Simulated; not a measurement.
# NaF, PBE with spin-orbit coupling: a self-consistent calculation at fixed positions

Program: an electronic-structure code (development build), plane waves with its own PAW datasets. The cell matches entry 9007457 of the Crystallography Open Database, at 1.046 times its volume per atom.

## Input

Lengths are in Å, energies in eV and positions fractional. Keys for the starting density, mixing and convergence are left out.

```yaml
crystal:
  lattice:
    - [0.0, 2.35227054, 2.35227054]
    - [2.35227054, 0.0, 2.35227054]
    - [2.35227054, 2.35227054, 0.0]
  atoms:
    - { symbol: Na, position: [0.0, 0.0, 0.0] }
    - { symbol: F, position: [0.5, 0.5, 0.5] }
kpoints:
  mp_grid: { grid: [7, 7, 7], shift: [0.0, 0.0, 0.0] }
magnetization:
  noncollinear: true
  spin_orbit: true
scf:
  occupations: { method: fermi_dirac, width: 0.0125 }
hamiltonian:
  pseudopotentials: { kind: paw_fr }
  xc: pbe
basis:
  ecutwfc: 420
```

## Result

- Free energy: -2297.4567 eV per cell, -1148.7284 eV per atom (its zero depends on the PAW datasets)
- Energy extrapolated to zero smearing: -2297.4567 eV per cell
- Valence electrons: 16
- k-points at the start of the run: 20
- Spin: spinor wavefunctions, with every site's spin moment under 0.01 μB

Electrons near each atom are the smooth valence density's integral over a sphere (radii in Å: Na 1.40, F 0.96). The spheres may overlap, only waves up to 11 Å⁻¹ are summed, and the values aren't ionic charges.

| Atom | Electrons |
|---|---|
| Na 1 | 8.39 |
| F 2 | 6.71 |

Long-wave Fourier components of the smooth valence density, as its integral over the cell times exp(-iG·r), in electrons:

| h k l | d, Å | Re | Im |
|---|---|---|---|
| 0 0 1 | 2.716 | 1.15 | 0.00 |
| 0 1 0 | 2.716 | 1.15 | 0.00 |
| 1 0 0 | 2.716 | 1.15 | 0.00 |
| 1 1 1 | 2.716 | 1.15 | 0.00 |
| 0 1 1 | 2.352 | 10.6 | 0.00 |
| 1 0 1 | 2.352 | 10.6 | 0.00 |
| 1 1 0 | 2.352 | 10.6 | 0.00 |
| 0 1 -1 | 1.663 | 7.62 | 0.00 |
| 1 0 -1 | 1.663 | 7.62 | 0.00 |
| 1 1 2 | 1.663 | 7.62 | 0.00 |
| 1 -1 0 | 1.663 | 7.62 | 0.00 |
| 1 2 1 | 1.663 | 7.62 | 0.00 |
| 2 1 1 | 1.663 | 7.62 | 0.00 |
| 0 1 2 | 1.419 | 1.33 | 0.00 |

This state isn't known to be the ground state.
